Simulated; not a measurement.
# CH2, CAM-B3LYP: a self-consistent calculation at fixed positions

Program: an electronic-structure code (development build), plane waves with its own PAW datasets. The system is an isolated atom, molecule or cluster in a periodic box.

## Input

Lengths are in Å, energies in eV and positions fractional. Keys for the starting density, mixing and convergence are left out.

```yaml
crystal:
  lattice:
    - [9.799521, 0.0, 0.0]
    - [0.0, 10.271693, 0.0]
    - [0.0, 0.0, 8.988066]
  atoms:
    - { symbol: C, position: [0.455119154, 0.45673402, 0.508269807], spin: 2.0 }
    - { symbol: H, position: [0.440774286, 0.561501646, 0.505317891], spin: 0.0 }
    - { symbol: H, position: [0.559225714, 0.438498354, 0.491730193], spin: 0.0 }
kpoints:
  mp_grid: { grid: [1, 1, 1], shift: [0, 0, 0] }
magnetization:
  spin_polarized: true
scf:
  occupations: { method: fermi_dirac }
hamiltonian:
  pseudopotentials: { kind: paw }
  xc: cam_b3lyp
basis:
  ecutwfc: 420
```

## Result

- Free energy: -279.3854 eV per cell, -93.1285 eV per atom (its zero depends on the PAW datasets)
- Energy extrapolated to zero smearing: -279.3854 eV per cell
- Valence electrons: 6
- k-points at the start of the run: 1
- Spin: collinear, with every site's spin moment under 0.01 μB

Electrons near each atom are the smooth valence density's integral over a sphere (radii in Å: C 1.06, H 0.66). The spheres may overlap, only waves up to 11 Å⁻¹ are summed, and the values aren't ionic charges.

| Atom | Electrons |
|---|---|
| C 1 | 3.79 |
| H 2 | 0.88 |
| H 3 | 0.93 |

Long-wave Fourier components of the smooth valence density, as its integral over the cell times exp(-iG·r), in electrons:

| h k l | d, Å | Re | Im |
|---|---|---|---|
| 0 1 0 | 10.272 | -5.41 | -1.12 |
| 1 0 0 | 9.800 | -5.38 | -1.16 |
| 0 0 1 | 8.988 | -5.65 | 0.20 |
| 1 1 0 | 7.090 | 4.75 | 2.04 |
| 1 -1 0 | 7.090 | 4.97 | 0.05 |
| 0 1 1 | 6.764 | 5.14 | 0.86 |
| 0 1 -1 | 6.764 | 5.06 | 1.22 |
| 1 0 1 | 6.624 | 5.17 | 0.90 |
| 1 0 -1 | 6.624 | 4.97 | 1.25 |
| 1 1 1 | 5.567 | -4.62 | -1.77 |
| 1 1 -1 | 5.567 | -4.37 | -2.04 |
| 1 -1 1 | 5.567 | -4.73 | 0.14 |
| 1 -1 -1 | 5.567 | -4.63 | -0.22 |
| 0 2 0 | 5.136 | 3.95 | 1.78 |

This state isn't known to be the ground state.
